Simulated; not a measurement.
# P6Ir2, PBE: a self-consistent calculation at fixed positions

Program: an electronic-structure code (development build), plane waves with its own PAW datasets. The cell is a known structure type with other elements put in, at an estimated volume. It was generated, and needn't be a real material.

## Input

Lengths are in Å, energies in eV and positions fractional. Keys for the starting density, mixing and convergence are left out.

```yaml
crystal:
  lattice:
    - [5.112178, 0.0, 0.0]
    - [0.0, 5.112178, 0.0]
    - [0.0, 0.0, 5.112178]
  atoms:
    - { symbol: P, position: [0.25, 0.0, 0.5] }
    - { symbol: P, position: [0.5, 0.75, 0.0] }
    - { symbol: P, position: [0.75, 0.0, 0.5] }
    - { symbol: P, position: [0.5, 0.25, 0.0] }
    - { symbol: P, position: [0.0, 0.5, 0.75] }
    - { symbol: P, position: [0.0, 0.5, 0.25] }
    - { symbol: Ir, position: [0.0, 0.0, 0.0] }
    - { symbol: Ir, position: [0.5, 0.5, 0.5] }
kpoints:
  mp_grid: { grid: [4, 4, 4], shift: [0.0, 0.0, 0.0] }
magnetization:
  spin_polarized: false
scf:
  occupations: { method: fermi_dirac }
  lower_state_search: "off"
hamiltonian:
  pseudopotentials: { kind: paw }
  xc: pbe
basis:
  ecutwfc: 420
```

## Result

- Free energy: -28399.4196 eV per cell, -3549.9274 eV per atom (its zero depends on the PAW datasets)
- Energy extrapolated to zero smearing: -28399.3355 eV per cell
- Valence electrons: 64
- k-points at the start of the run: 10
- Spin: not polarised

Electrons near each atom are the smooth valence density's integral over a sphere (radii in Å: P 1.39, Ir 1.40). The spheres may overlap, only waves up to 11 Å⁻¹ are summed, and the values aren't ionic charges.

| Atom | Electrons |
|---|---|
| P 1 | 4.23 |
| P 2 | 4.23 |
| P 3 | 4.23 |
| P 4 | 4.23 |
| P 5 | 4.23 |
| P 6 | 4.23 |
| Ir 7 | 15.65 |
| Ir 8 | 15.65 |

Long-wave Fourier components of the smooth valence density, as its integral over the cell times exp(-iG·r), in electrons:

| h k l | d, Å | Re | Im |
|---|---|---|---|
| 0 1 1 | 3.615 | 18.5 | 0.00 |
| 0 1 -1 | 3.615 | 18.5 | 0.00 |
| 1 0 1 | 3.615 | 18.5 | 0.00 |
| 1 0 -1 | 3.615 | 18.5 | 0.00 |
| 1 1 0 | 3.615 | 18.5 | 0.00 |
| 1 -1 0 | 3.615 | 18.5 | 0.00 |
| 0 0 2 | 2.556 | 18.7 | 0.00 |
| 0 2 0 | 2.556 | 18.7 | 0.00 |
| 2 0 0 | 2.556 | 18.7 | 0.00 |
| 0 1 2 | 2.286 | 2.79 | 0.00 |
| 0 1 -2 | 2.286 | 2.79 | 0.00 |
| 0 2 1 | 2.286 | -2.79 | 0.00 |
| 0 2 -1 | 2.286 | -2.79 | 0.00 |
| 1 0 2 | 2.286 | -2.79 | 0.00 |

This state isn't known to be the ground state.
